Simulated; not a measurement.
# Br8Rb2Ag2, a composed functional: a self-consistent calculation at fixed positions

Program: an electronic-structure code (development build), plane waves with its own PAW datasets. The cell is a known structure type with other elements put in, at an estimated volume, with no exact symmetry. It was generated, and needn't be a real material.

## Input

Lengths are in Å, energies in eV and positions fractional. Keys for the starting density, mixing and convergence are left out.

```yaml
crystal:
  lattice:
    - [-0.02070889, 6.03698966, 0.03781515]
    - [1.40529074, -2.98407295, 6.16479333]
    - [9.88337926, -0.03424573, 0.05152914]
  atoms:
    - { symbol: Br, position: [0.316766, 0.029048, 0.124396] }
    - { symbol: Br, position: [0.791107, 0.93579, 0.359514] }
    - { symbol: Br, position: [0.71909, 0.960362, 0.857013] }
    - { symbol: Br, position: [0.202088, 0.016747, 0.656485] }
    - { symbol: Rb, position: [0.686816, 0.47822, 0.758902] }
    - { symbol: Rb, position: [0.305888, 0.525734, 0.253145] }
    - { symbol: Br, position: [0.170497, 0.394099, 0.921025] }
    - { symbol: Br, position: [0.282562, 0.629094, 0.581873] }
    - { symbol: Br, position: [0.807747, 0.624775, 0.058802] }
    - { symbol: Br, position: [0.678295, 0.369888, 0.421611] }
    - { symbol: Ag, position: [0.006054, 0.016364, 0.995501] }
    - { symbol: Ag, position: [0.527858, 0.015921, 0.50102] }
kpoints:
  mp_grid: { grid: [4, 3, 2], shift: [0.0, 0.5, 0.0] }
magnetization:
  spin_polarized: false
scf:
  occupations: { method: fermi_dirac }
  lower_state_search: "off"
hamiltonian:
  pseudopotentials: { kind: paw }
  xc: { exchange: { slater: 0.19, b88: 0.81 }, correlation: lyp }
basis:
  ecutwfc: 420
```

## Result

- Free energy: -43785.8450 eV per cell, -3648.8204 eV per atom (its zero depends on the PAW datasets)
- Energy extrapolated to zero smearing: -43785.8339 eV per cell
- Valence electrons: 112
- k-points at the start of the run: 14
- Spin: not polarised

Electrons near each atom are the smooth valence density's integral over a sphere (radii in Å: Br 1.40, Rb 1.40, Ag 1.40). The spheres may overlap, only waves up to 11 Å⁻¹ are summed, and the values aren't ionic charges.

| Atom | Electrons |
|---|---|
| Br 1 | 6.23 |
| Br 2 | 6.06 |
| Br 3 | 6.34 |
| Br 4 | 6.02 |
| Rb 5 | 7.46 |
| Rb 6 | 7.45 |
| Br 7 | 6.15 |
| Br 8 | 6.10 |
| Br 9 | 6.11 |
| Br 10 | 6.27 |
| Ag 11 | 18.67 |
| Ag 12 | 18.37 |

Long-wave Fourier components of the smooth valence density, as its integral over the cell times exp(-iG·r), in electrons:

| h k l | d, Å | Re | Im |
|---|---|---|---|
| 0 0 1 | 9.630 | 1.56 | 2.36 |
| 0 1 0 | 6.176 | 25.1 | -0.77 |
| 0 1 1 | 5.829 | 1.50 | 0.45 |
| 1 0 0 | 5.451 | -3.95 | 2.38 |
| 1 -1 0 | 5.397 | 5.55 | 1.60 |
| 1 0 1 | 4.940 | 31.6 | -0.69 |
| 1 -1 -1 | 4.938 | 31.1 | -0.53 |
| 0 0 2 | 4.815 | 26.8 | 2.51 |
| 0 1 -1 | 4.736 | -1.67 | -1.03 |
| 1 0 -1 | 4.569 | 36.2 | -4.65 |
| 1 -1 1 | 4.507 | 37.3 | -0.09 |
| 0 1 2 | 4.295 | 36.7 | -4.09 |
| 1 -1 -2 | 3.800 | 10.0 | -2.61 |
| 1 0 2 | 3.783 | -11.9 | 4.04 |

This state isn't known to be the ground state.
